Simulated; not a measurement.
# S12Si6O12Li4I4, PBE: a self-consistent calculation at fixed positions

Program: an electronic-structure code (development build), plane waves with its own PAW datasets. The cell is a stack of two films. It was generated, and needn't be a real material.

## Input

Lengths are in Å, energies in eV and positions fractional. Keys for the starting density, mixing and convergence are left out.

```yaml
crystal:
  lattice:
    - [5.398433, 0.1046, 0.034923]
    - [0.110148, 5.607325, -0.022173]
    - [0.157585, -0.095011, 24.685069]
  atoms:
    - { symbol: S, position: [0.665587, 0.016288, 0.151784] }
    - { symbol: S, position: [0.161378, 0.526274, 0.354544] }
    - { symbol: S, position: [0.660704, 0.001205, 0.556994] }
    - { symbol: S, position: [0.230245, 0.783227, 0.159689] }
    - { symbol: S, position: [0.764359, 0.265457, 0.35186] }
    - { symbol: S, position: [0.266447, 0.788198, 0.560476] }
    - { symbol: S, position: [0.756698, 0.492742, 0.152056] }
    - { symbol: S, position: [0.254678, 0.017933, 0.354262] }
    - { symbol: S, position: [0.759118, 0.489115, 0.562514] }
    - { symbol: S, position: [0.209784, 0.284844, 0.15758] }
    - { symbol: S, position: [0.67737, 0.764371, 0.354281] }
    - { symbol: S, position: [0.164292, 0.246087, 0.554696] }
    - { symbol: Si, position: [0.468793, 0.890586, 0.047125] }
    - { symbol: Si, position: [0.964185, 0.39994, 0.245089] }
    - { symbol: Si, position: [0.463851, 0.885579, 0.45466] }
    - { symbol: Si, position: [0.959259, 0.4033, 0.04908] }
    - { symbol: Si, position: [0.456035, 0.896304, 0.25154] }
    - { symbol: Si, position: [0.955308, 0.387097, 0.457504] }
    - { symbol: O, position: [0.844633, 0.300708, 0.738321] }
    - { symbol: O, position: [0.830179, 0.830281, 0.916171] }
    - { symbol: O, position: [0.342653, 0.077976, 0.780399] }
    - { symbol: O, position: [0.342348, 0.583812, 0.964579] }
    - { symbol: O, position: [0.835873, 0.814212, 0.760714] }
    - { symbol: O, position: [0.857309, 0.278108, 0.946908] }
    - { symbol: O, position: [0.33924, 0.718874, 0.696688] }
    - { symbol: O, position: [0.342641, 0.235966, 0.884656] }
    - { symbol: O, position: [0.831409, 0.953423, 0.652405] }
    - { symbol: O, position: [0.846301, 0.451805, 0.840293] }
    - { symbol: O, position: [0.349192, 0.230476, 0.668378] }
    - { symbol: O, position: [0.35504, 0.736039, 0.857145] }
    - { symbol: Li, position: [0.600752, 0.001793, 0.715848] }
    - { symbol: Li, position: [0.585626, 0.515158, 0.90457] }
    - { symbol: Li, position: [0.073521, 0.030107, 0.714603] }
    - { symbol: Li, position: [0.083084, 0.496371, 0.90141] }
    - { symbol: I, position: [0.163693, 0.532391, 0.657785] }
    - { symbol: I, position: [0.175525, 0.001832, 0.843203] }
    - { symbol: I, position: [0.644282, 0.524044, 0.776174] }
    - { symbol: I, position: [0.702222, 0.004723, 0.973597] }
kpoints:
  mp_grid: { grid: [4, 3, 1], shift: [0.0, 0.0, 0.5] }
magnetization:
  spin_polarized: false
scf:
  occupations: { method: fermi_dirac }
  lower_state_search: "off"
hamiltonian:
  pseudopotentials: { kind: paw }
  xc: pbe
basis:
  ecutwfc: 420
```

## Result

- Free energy: -52280.3681 eV per cell, -1375.7992 eV per atom (its zero depends on the PAW datasets)
- Energy extrapolated to zero smearing: -52280.0611 eV per cell
- Valence electrons: 248
- k-points at the start of the run: 7
- Spin: not polarised

Electrons near each atom are the smooth valence density's integral over a sphere (radii in Å: S 1.32, Si 1.40, O 0.95, Li 1.40, I 1.40). The spheres may overlap, only waves up to 11 Å⁻¹ are summed, and the values aren't ionic charges.

| Atom | Electrons |
|---|---|
| S 1 | 4.96 |
| S 2 | 4.95 |
| S 3 | 4.86 |
| S 4 | 4.98 |
| S 5 | 4.95 |
| S 6 | 4.98 |
| S 7 | 5.01 |
| S 8 | 4.97 |
| S 9 | 4.95 |
| S 10 | 4.99 |
| S 11 | 4.97 |
| S 12 | 4.98 |
| Si 13 | 2.92 |
| Si 14 | 2.63 |
| Si 15 | 2.56 |
| Si 16 | 2.45 |
| Si 17 | 2.58 |
| Si 18 | 2.54 |
| O 19 | 5.67 |
| O 20 | 5.67 |
| O 21 | 5.70 |
| O 22 | 5.34 |
| O 23 | 5.58 |
| O 24 | 5.62 |
| O 25 | 5.79 |
| O 26 | 5.63 |
| O 27 | 5.35 |
| O 28 | 5.60 |
| O 29 | 5.55 |
| O 30 | 5.75 |
| Li 31 | 3.31 |
| Li 32 | 3.21 |
| Li 33 | 3.17 |
| Li 34 | 3.19 |
| I 35 | 15.55 |
| I 36 | 15.82 |
| I 37 | 15.32 |
| I 38 | 15.65 |

Long-wave Fourier components of the smooth valence density, as its integral over the cell times exp(-iG·r), in electrons:

| h k l | d, Å | Re | Im |
|---|---|---|---|
| 0 0 1 | 24.683 | 20.7 | 68.0 |
| 0 0 2 | 12.341 | -25.8 | 14.9 |
| 0 0 3 | 8.228 | 3.82 | 7.70 |
| 0 0 4 | 6.171 | -19.9 | 11.4 |
| 0 1 0 | 5.604 | 3.40 | 2.60 |
| 0 1 -1 | 5.475 | 15.7 | 2.99 |
| 0 1 1 | 5.455 | 8.84 | -5.02 |
| 1 0 0 | 5.395 | 0.05 | 0.72 |
| 1 0 1 | 5.285 | -0.51 | 15.7 |
| 1 0 -1 | 5.256 | -11.9 | 13.1 |
| 0 1 -2 | 5.118 | 13.0 | -13.3 |
| 0 1 2 | 5.087 | 12.8 | 7.30 |
| 1 0 2 | 4.967 | -9.12 | 7.94 |
| 0 0 5 | 4.937 | 7.12 | 35.9 |

This state isn't known to be the ground state.
